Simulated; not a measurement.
# LiGeAl, PBE0: a self-consistent calculation at fixed positions

Program: an electronic-structure code (development build), plane waves with its own PAW datasets. The cell is a crystal's, with a point defect. It was generated, and needn't be a real material.

## Input

Lengths are in Å, energies in eV and positions fractional. Keys for the starting density, mixing and convergence are left out.

```yaml
crystal:
  lattice:
    - [-0.003194, 3.027368, 2.986225]
    - [2.979374, -0.001066, 2.984096]
    - [2.973577, 3.019442, 0.004731]
  atoms:
    - { symbol: Li, position: [0.545532, 0.502387, 0.516479] }
    - { symbol: Ge, position: [0.746936, 0.712453, 0.768695] }
    - { symbol: Al, position: [0.213425, 0.304815, 0.248513] }
kpoints:
  mp_grid: { grid: [3, 3, 3], shift: [0, 0, 0] }
magnetization:
  spin_polarized: false
scf:
  occupations: { method: fermi_dirac }
hamiltonian:
  pseudopotentials: { kind: paw }
  xc: pbe0
basis:
  ecutwfc: 420
```

## Result

The hybrid ran on the mesh above. Its free energy and density were then corrected to a 5×5×5 mesh, by adding the change that a PBE run showed between the two meshes.

- Free energy: -5038.0137 eV per cell, -1679.3379 eV per atom (its zero depends on the PAW datasets)
- Valence electrons: 20
- k-points at the start of the run: 14
- Spin: not polarised

Electrons near each atom are the smooth valence density's integral over a sphere (radii in Å: Li 1.40, Ge 1.40, Al 1.40). The spheres may overlap, only waves up to 11 Å⁻¹ are summed, and the values aren't ionic charges.

| Atom | Electrons |
|---|---|
| Li 1 | 3.28 |
| Ge 2 | 12.90 |
| Al 3 | 1.80 |

Long-wave Fourier components of the smooth valence density, as the integral over the cell of the density times exp(-iG·r), in electrons:

| h k l | d, Å | Re | Im |
|---|---|---|---|
| 1 0 0 | 3.463 | -1.94 | 10.3 |
| 0 1 0 | 3.460 | -4.81 | 9.49 |
| 1 1 1 | 3.458 | -0.32 | -8.77 |
| 0 0 1 | 3.451 | -0.77 | 9.84 |
| 1 0 1 | 3.024 | -8.30 | 0.08 |
| 1 1 0 | 2.983 | -7.90 | -2.95 |
| 0 1 1 | 2.978 | -8.03 | -1.21 |
| 2 1 1 | 2.126 | 8.52 | 0.23 |
| 1 -1 0 | 2.125 | 8.83 | -2.06 |
| 0 1 -1 | 2.121 | 8.59 | 2.77 |
| 1 1 2 | 2.119 | 8.76 | -0.55 |
| 1 2 1 | 2.108 | 8.34 | 2.15 |
| 1 0 -1 | 2.107 | 8.82 | 0.73 |
| 2 0 1 | 1.821 | -1.52 | -5.94 |

This state isn't known to be the ground state.
